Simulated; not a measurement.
# Lu2As2O8, r2SCAN: a self-consistent calculation at fixed positions

Program: an electronic-structure code (development build), plane waves with its own PAW datasets. The cell is strained, with displaced atoms. It was generated, and needn't be a real material.

## Input

Lengths are in Å, energies in eV and positions fractional. Keys for the starting density, mixing and convergence are left out.

```yaml
crystal:
  lattice:
    - [-3.219833, 3.46651, 3.263065]
    - [3.165528, -3.317171, 3.035809]
    - [3.392053, 3.489391, -3.096411]
  atoms:
    - { symbol: Lu, position: [0.876303, 0.128731, 0.751376] }
    - { symbol: Lu, position: [0.118227, 0.876705, 0.243206] }
    - { symbol: As, position: [0.614984, 0.372305, 0.242955] }
    - { symbol: As, position: [0.373772, 0.623807, 0.750841] }
    - { symbol: O, position: [0.630492, 0.20098, 0.43528] }
    - { symbol: O, position: [0.198416, 0.264204, 0.574575] }
    - { symbol: O, position: [0.272073, 0.197312, 0.066955] }
    - { symbol: O, position: [0.209453, 0.637515, 0.937407] }
    - { symbol: O, position: [0.360933, 0.791369, 0.560528] }
    - { symbol: O, position: [0.796087, 0.370707, 0.066807] }
    - { symbol: O, position: [0.730152, 0.780774, 0.926757] }
    - { symbol: O, position: [0.795484, 0.722794, 0.426325] }
kpoints:
  mp_grid: { grid: [4, 4, 4], shift: [0.0, 0.0, 0.0] }
magnetization:
  spin_polarized: false
scf:
  occupations: { method: fermi_dirac }
  lower_state_search: "off"
hamiltonian:
  pseudopotentials: { kind: paw }
  xc: r2scan
total_charge: 1
basis:
  ecutwfc: 500
```

## Result

- Free energy: -43783.0679 eV per cell, -3648.5890 eV per atom (its zero depends on the PAW datasets)
- Energy extrapolated to zero smearing: -43782.9478 eV per cell
- Valence electrons: 127
- k-points at the start of the run: 36
- Spin: not polarised

Electrons near each atom are the smooth valence density's integral over a sphere (radii in Å: Lu 1.40, As 1.40, O 0.95). The spheres may overlap, only waves up to 11 Å⁻¹ are summed, and the values aren't ionic charges.

| Atom | Electrons |
|---|---|
| Lu 1 | 22.91 |
| Lu 2 | 22.97 |
| As 3 | 17.59 |
| As 4 | 17.38 |
| O 5 | 5.81 |
| O 6 | 5.93 |
| O 7 | 5.85 |
| O 8 | 5.93 |
| O 9 | 5.83 |
| O 10 | 5.90 |
| O 11 | 5.77 |
| O 12 | 5.96 |

Long-wave Fourier components of the smooth valence density, as its integral over the cell times exp(-iG·r), in electrons:

| h k l | d, Å | Re | Im |
|---|---|---|---|
| 0 0 1 | 4.892 | 1.71 | -0.02 |
| 1 0 0 | 4.779 | 10.2 | -0.29 |
| 1 -1 0 | 4.646 | 1.62 | -1.05 |
| 1 0 -1 | 4.583 | 10.1 | -0.47 |
| 0 1 -1 | 4.554 | -10.8 | 1.10 |
| 0 1 0 | 4.494 | 9.26 | -0.30 |
| 1 -1 1 | 3.471 | -64.3 | -2.78 |
| 1 -1 -1 | 3.275 | 63.2 | -0.33 |
| 1 1 -1 | 3.146 | -0.59 | -0.38 |
| 1 0 1 | 2.845 | 0.29 | 0.02 |
| 0 1 -2 | 2.768 | -0.02 | 1.40 |
| 2 -1 0 | 2.766 | 1.27 | 0.15 |
| 0 1 1 | 2.728 | 0.61 | -0.29 |
| 1 0 -2 | 2.722 | 0.33 | 0.21 |

This state isn't known to be the ground state.
